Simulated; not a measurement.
# Se2Lu2F2, r2SCAN: a self-consistent calculation at fixed positions

Program: an electronic-structure code (development build), plane waves with its own PAW datasets. The cell is a known structure type with other elements put in, then strained and with its atoms displaced. It was generated, and needn't be a real material.

## Input

Lengths are in Å, energies in eV and positions fractional. Keys for the starting density, mixing and convergence are left out.

```yaml
crystal:
  lattice:
    - [4.066537, -0.017017, 0.035162]
    - [-2.048005, 3.599533, 0.053352]
    - [-1.965552, 1.374696, 8.156233]
  atoms:
    - { symbol: Se, position: [0.419334, 0.629232, 0.161967] }
    - { symbol: Se, position: [0.568211, 0.406175, 0.803749] }
    - { symbol: Lu, position: [0.458906, 0.418377, 0.505497] }
    - { symbol: F, position: [0.161958, 0.929963, 0.441997] }
    - { symbol: F, position: [0.861366, 0.135181, 0.514424] }
    - { symbol: Lu, position: [0.969481, 0.927351, 0.030876] }
kpoints:
  mp_grid: { grid: [5, 5, 3], shift: [0.0, 0.0, 0.5] }
magnetization:
  spin_polarized: false
scf:
  occupations: { method: methfessel_paxton, width: 0.1047 }
  lower_state_search: "off"
hamiltonian:
  pseudopotentials: { kind: paw }
  xc: r2scan
basis:
  ecutwfc: 500
```

## Result

- Free energy: -42073.0783 eV per cell, -7012.1797 eV per atom (its zero depends on the PAW datasets)
- Energy extrapolated to zero smearing: -42073.0783 eV per cell
- Valence electrons: 96
- k-points at the start of the run: 38
- Spin: not polarised

Electrons near each atom are the smooth valence density's integral over a sphere (radii in Å: Se 1.40, Lu 1.40, F 0.96). The spheres may overlap, only waves up to 11 Å⁻¹ are summed, and the values aren't ionic charges.

| Atom | Electrons |
|---|---|
| Se 1 | 15.48 |
| Se 2 | 15.23 |
| Lu 3 | 23.15 |
| F 4 | 6.82 |
| F 5 | 6.78 |
| Lu 6 | 22.98 |

Long-wave Fourier components of the smooth valence density, as its integral over the cell times exp(-iG·r), in electrons:

| h k l | d, Å | Re | Im |
|---|---|---|---|
| 0 0 1 | 8.144 | -0.59 | -4.01 |
| 0 0 2 | 4.072 | 32.9 | -9.28 |
| 0 1 0 | 3.530 | -8.55 | -0.81 |
| 1 -1 -1 | 3.517 | -12.7 | 2.05 |
| 1 0 0 | 3.506 | -14.3 | -2.53 |
| 0 1 1 | 3.482 | 32.8 | 13.9 |
| 1 -1 0 | 3.406 | 44.4 | -8.03 |
| 1 0 -1 | 3.355 | 30.4 | 13.0 |
| 1 0 1 | 3.100 | 8.54 | 0.73 |
| 1 -1 -2 | 3.076 | 7.93 | 1.06 |
| 0 1 -1 | 3.041 | -0.73 | 27.4 |
| 0 1 2 | 2.950 | 27.9 | -3.54 |
| 1 -1 1 | 2.867 | 17.3 | 2.21 |
| 1 0 -2 | 2.812 | 18.6 | -0.31 |

This state isn't known to be the ground state.
